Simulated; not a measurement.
# Cs2Cl4Mg2, PBEsol with spin-orbit coupling: a self-consistent calculation at fixed positions

Program: an electronic-structure code (development build), plane waves with its own PAW datasets. The cell is a known structure type with other elements put in, then strained and with its atoms displaced. It was generated, and needn't be a real material.

## Input

Lengths are in Å, energies in eV and positions fractional. Keys for the starting density, mixing and convergence are left out.

```yaml
crystal:
  lattice:
    - [4.396884, 0.010718, 0.015774]
    - [2.174916, -9.639758, 0.060608]
    - [-0.020504, 0.031222, -5.726325]
  atoms:
    - { symbol: Cs, position: [0.56183, 0.834136, 0.744104] }
    - { symbol: Cs, position: [0.410571, 0.159291, 0.260143] }
    - { symbol: Cl, position: [0.234515, 0.555807, 0.746467] }
    - { symbol: Cl, position: [0.800655, 0.435194, 0.243291] }
    - { symbol: Mg, position: [0.822588, 0.401739, 0.755175] }
    - { symbol: Mg, position: [0.199423, 0.605501, 0.248441] }
    - { symbol: Cl, position: [0.940957, 0.142061, 0.769249] }
    - { symbol: Cl, position: [0.069465, 0.852361, 0.248722] }
kpoints:
  mp_grid: { grid: [4, 2, 3], shift: [0.0, 0.5, 0.0] }
magnetization:
  noncollinear: true
  spin_orbit: true
scf:
  occupations: { method: fermi_dirac }
hamiltonian:
  pseudopotentials: { kind: paw_fr }
  xc: pbesol
basis:
  ecutwfc: 420
```

## Result

- Free energy: -19257.7777 eV per cell, -2407.2222 eV per atom (its zero depends on the PAW datasets)
- Energy extrapolated to zero smearing: -19257.7220 eV per cell
- Valence electrons: 66
- k-points at the start of the run: 12
- Spin: spinor wavefunctions, with every site's spin moment under 0.01 μB

Electrons near each atom are the smooth valence density's integral over a sphere (radii in Å: Cs 1.40, Cl 1.28, Mg 1.40). The spheres may overlap, only waves up to 11 Å⁻¹ are summed, and the values aren't ionic charges.

| Atom | Electrons |
|---|---|
| Cs 1 | 6.69 |
| Cs 2 | 6.69 |
| Cl 3 | 6.20 |
| Cl 4 | 6.19 |
| Mg 5 | 8.81 |
| Mg 6 | 8.84 |
| Cl 7 | 6.19 |
| Cl 8 | 6.21 |

Long-wave Fourier components of the smooth valence density, as its integral over the cell times exp(-iG·r), in electrons:

| h k l | d, Å | Re | Im |
|---|---|---|---|
| 0 1 0 | 9.645 | -11.1 | 0.31 |
| 0 0 1 | 5.726 | 0.60 | -0.06 |
| 0 1 -1 | 4.947 | -5.19 | -0.21 |
| 0 1 1 | 4.900 | 4.76 | -0.98 |
| 0 2 0 | 4.822 | 4.79 | -0.11 |
| 1 0 0 | 4.291 | 8.54 | -1.71 |
| 1 1 0 | 4.282 | 6.07 | -1.61 |
| 0 2 -1 | 3.708 | 7.50 | -1.07 |
| 0 2 1 | 3.669 | -7.04 | 0.99 |
| 1 -1 0 | 3.638 | -16.2 | 1.13 |
| 1 2 0 | 3.621 | -15.0 | 1.61 |
| 1 1 -1 | 3.445 | -13.3 | -0.37 |
| 1 0 -1 | 3.442 | 13.5 | 0.82 |
| 1 0 1 | 3.426 | -11.4 | 0.49 |

This state isn't known to be the ground state.
